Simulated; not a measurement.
# BaCaTi4O8, a composed functional: a self-consistent calculation at fixed positions

Program: an electronic-structure code (development build), plane waves with its own PAW datasets. The cell is a known structure type with other elements put in, at an estimated volume. It was generated, and needn't be a real material.

## Input

Lengths are in Å, energies in eV and positions fractional. Keys for the starting density, mixing and convergence are left out.

```yaml
crystal:
  lattice:
    - [5.46230722, 0.0, 0.0]
    - [-2.73115361, 4.73049755, 0.0]
    - [0.0, 0.0, 7.78179265]
  atoms:
    - { symbol: Ba, position: [0.0, 0.0, 0.0] }
    - { symbol: Ca, position: [0.0, 0.0, 0.5] }
    - { symbol: Ti, position: [0.3333, 0.6667, 0.2364] }
    - { symbol: Ti, position: [0.3333, 0.6667, 0.7636] }
    - { symbol: Ti, position: [0.6667, 0.3333, 0.7636] }
    - { symbol: Ti, position: [0.6667, 0.3333, 0.2364] }
    - { symbol: O, position: [0.3333, 0.6667, 0.0] }
    - { symbol: O, position: [0.6667, 0.3333, 0.0] }
    - { symbol: O, position: [0.3297, 0.0, 0.3092] }
    - { symbol: O, position: [0.0, 0.3297, 0.3092] }
    - { symbol: O, position: [0.6703, 0.6703, 0.3092] }
    - { symbol: O, position: [0.0, 0.6703, 0.6908] }
    - { symbol: O, position: [0.6703, 0.0, 0.6908] }
    - { symbol: O, position: [0.3297, 0.3297, 0.6908] }
kpoints:
  mp_grid: { grid: [4, 4, 3], shift: [0.0, 0.0, 0.5] }
magnetization:
  spin_polarized: false
scf:
  occupations: { method: cold, width: 0.2382 }
  lower_state_search: "off"
hamiltonian:
  pseudopotentials: { kind: paw }
  xc: { exchange: rpw86, correlation: pbe }
basis:
  ecutwfc: 420
```

## Result

- Free energy: -22529.2282 eV per cell, -1609.2306 eV per atom (its zero depends on the PAW datasets)
- Energy extrapolated to zero smearing: -22529.2019 eV per cell
- Valence electrons: 116
- k-points at the start of the run: 17
- Spin: not polarised

Electrons near each atom are the smooth valence density's integral over a sphere (radii in Å: Ba 1.40, Ca 1.40, Ti 1.40, O 0.95). The spheres may overlap, only waves up to 11 Å⁻¹ are summed, and the values aren't ionic charges.

| Atom | Electrons |
|---|---|
| Ba 1 | 7.36 |
| Ca 2 | 8.62 |
| Ti 3 | 11.97 |
| Ti 4 | 11.97 |
| Ti 5 | 11.97 |
| Ti 6 | 11.97 |
| O 7 | 5.76 |
| O 8 | 5.76 |
| O 9 | 5.74 |
| O 10 | 5.74 |
| O 11 | 5.74 |
| O 12 | 5.74 |
| O 13 | 5.74 |
| O 14 | 5.74 |

Long-wave Fourier components of the smooth valence density, as its integral over the cell times exp(-iG·r), in electrons:

| h k l | d, Å | Re | Im |
|---|---|---|---|
| 0 0 1 | 7.782 | 2.01 | 0.00 |
| 0 1 0 | 4.731 | -10.1 | 0.00 |
| 1 0 0 | 4.731 | -10.1 | 0.00 |
| 1 -1 0 | 4.731 | -10.1 | 0.00 |
| 0 1 1 | 4.042 | -8.61 | 0.00 |
| 0 1 -1 | 4.042 | -8.61 | 0.00 |
| 1 0 1 | 4.042 | -8.61 | 0.00 |
| 1 0 -1 | 4.042 | -8.61 | 0.00 |
| 1 -1 1 | 4.042 | -8.62 | 0.00 |
| 1 -1 -1 | 4.042 | -8.62 | 0.00 |
| 0 0 2 | 3.891 | -34.5 | 0.00 |
| 0 1 2 | 3.005 | 18.6 | 0.00 |
| 0 1 -2 | 3.005 | 18.6 | 0.00 |
| 1 0 2 | 3.005 | 18.6 | 0.00 |

This state isn't known to be the ground state.
